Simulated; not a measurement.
# NiSr7O8, r2SCAN: a self-consistent calculation at fixed positions

Program: an electronic-structure code (development build), plane waves with its own PAW datasets. The cell is a crystal's, with a point defect. It was generated, and needn't be a real material.

## Input

Lengths are in Å, energies in eV and positions fractional. Keys for the starting density, mixing and convergence are left out.

```yaml
crystal:
  lattice:
    - [0.0, 5.12563963, 5.12563963]
    - [5.12563963, 0.0, 5.12563963]
    - [5.12563963, 5.12563963, 0.0]
  atoms:
    - { symbol: Ni, position: [0.0, 0.0, 0.0], spin: 2.0 }
    - { symbol: Sr, position: [0.0, 0.0, 0.5] }
    - { symbol: Sr, position: [0.0, 0.5, 0.0] }
    - { symbol: Sr, position: [0.0, 0.5, 0.5] }
    - { symbol: Sr, position: [0.5, 0.0, 0.0] }
    - { symbol: Sr, position: [0.5, 0.0, 0.5] }
    - { symbol: Sr, position: [0.5, 0.5, 0.0] }
    - { symbol: Sr, position: [0.5, 0.5, 0.5] }
    - { symbol: O, position: [0.25, 0.25, 0.25] }
    - { symbol: O, position: [0.25, 0.25, 0.75] }
    - { symbol: O, position: [0.25, 0.75, 0.25] }
    - { symbol: O, position: [0.25, 0.75, 0.75] }
    - { symbol: O, position: [0.75, 0.25, 0.25] }
    - { symbol: O, position: [0.75, 0.25, 0.75] }
    - { symbol: O, position: [0.75, 0.75, 0.25] }
    - { symbol: O, position: [0.75, 0.75, 0.75] }
kpoints:
  mp_grid: { grid: [3, 3, 3], shift: [0.0, 0.0, 0.0] }
magnetization:
  spin_polarized: true
scf:
  occupations: { method: fermi_dirac }
hamiltonian:
  pseudopotentials: { kind: paw }
  xc: r2scan
basis:
  ecutwfc: 500
```

## Result

- Free energy: -35300.7926 eV per cell, -2206.2995 eV per atom (its zero depends on the PAW datasets)
- Energy extrapolated to zero smearing: -35300.7923 eV per cell
- Valence electrons: 136
- k-points at the start of the run: 4
- Spin: collinear
- Total spin moment of the cell: about 2.0 μB

Electrons near each atom are the smooth valence density's integral over a sphere (radii in Å: Ni 1.38, Sr 1.40, O 0.95). The spheres may overlap, only waves up to 11 Å⁻¹ are summed, and the values aren't ionic charges. The spin moments are the program's own, from other spheres that don't overlap.

| Atom | Electrons | Spin moment, μB |
|---|---|---|
| Ni 1 | 16.58 | 1.64 |
| Sr 2 | 8.13 | 0.00 |
| Sr 3 | 8.13 | 0.00 |
| Sr 4 | 8.13 | 0.00 |
| Sr 5 | 8.13 | 0.00 |
| Sr 6 | 8.13 | 0.00 |
| Sr 7 | 8.13 | 0.00 |
| Sr 8 | 8.12 | 0.01 |
| O 9 | 5.68 | 0.00 |
| O 10 | 5.62 | 0.07 |
| O 11 | 5.62 | 0.07 |
| O 12 | 5.62 | 0.07 |
| O 13 | 5.62 | 0.07 |
| O 14 | 5.62 | 0.07 |
| O 15 | 5.62 | 0.07 |
| O 16 | 5.68 | 0.00 |

Long-wave Fourier components of the smooth valence density, as its integral over the cell times exp(-iG·r), in electrons:

| h k l | d, Å | Re | Im |
|---|---|---|---|
| 0 0 1 | 5.919 | 8.61 | 0.00 |
| 0 1 0 | 5.919 | 8.61 | 0.00 |
| 1 0 0 | 5.919 | 8.61 | 0.00 |
| 1 1 1 | 5.919 | 8.61 | 0.00 |
| 0 1 1 | 5.126 | 8.54 | 0.00 |
| 1 0 1 | 5.126 | 8.54 | 0.00 |
| 1 1 0 | 5.126 | 8.54 | 0.00 |
| 0 1 -1 | 3.624 | 8.79 | 0.00 |
| 1 0 -1 | 3.624 | 8.79 | 0.00 |
| 1 1 2 | 3.624 | 8.79 | 0.00 |
| 1 -1 0 | 3.624 | 8.79 | 0.00 |
| 1 2 1 | 3.624 | 8.79 | 0.00 |
| 2 1 1 | 3.624 | 8.79 | 0.00 |
| 0 1 2 | 3.091 | 8.74 | 0.00 |

This state isn't known to be the ground state.
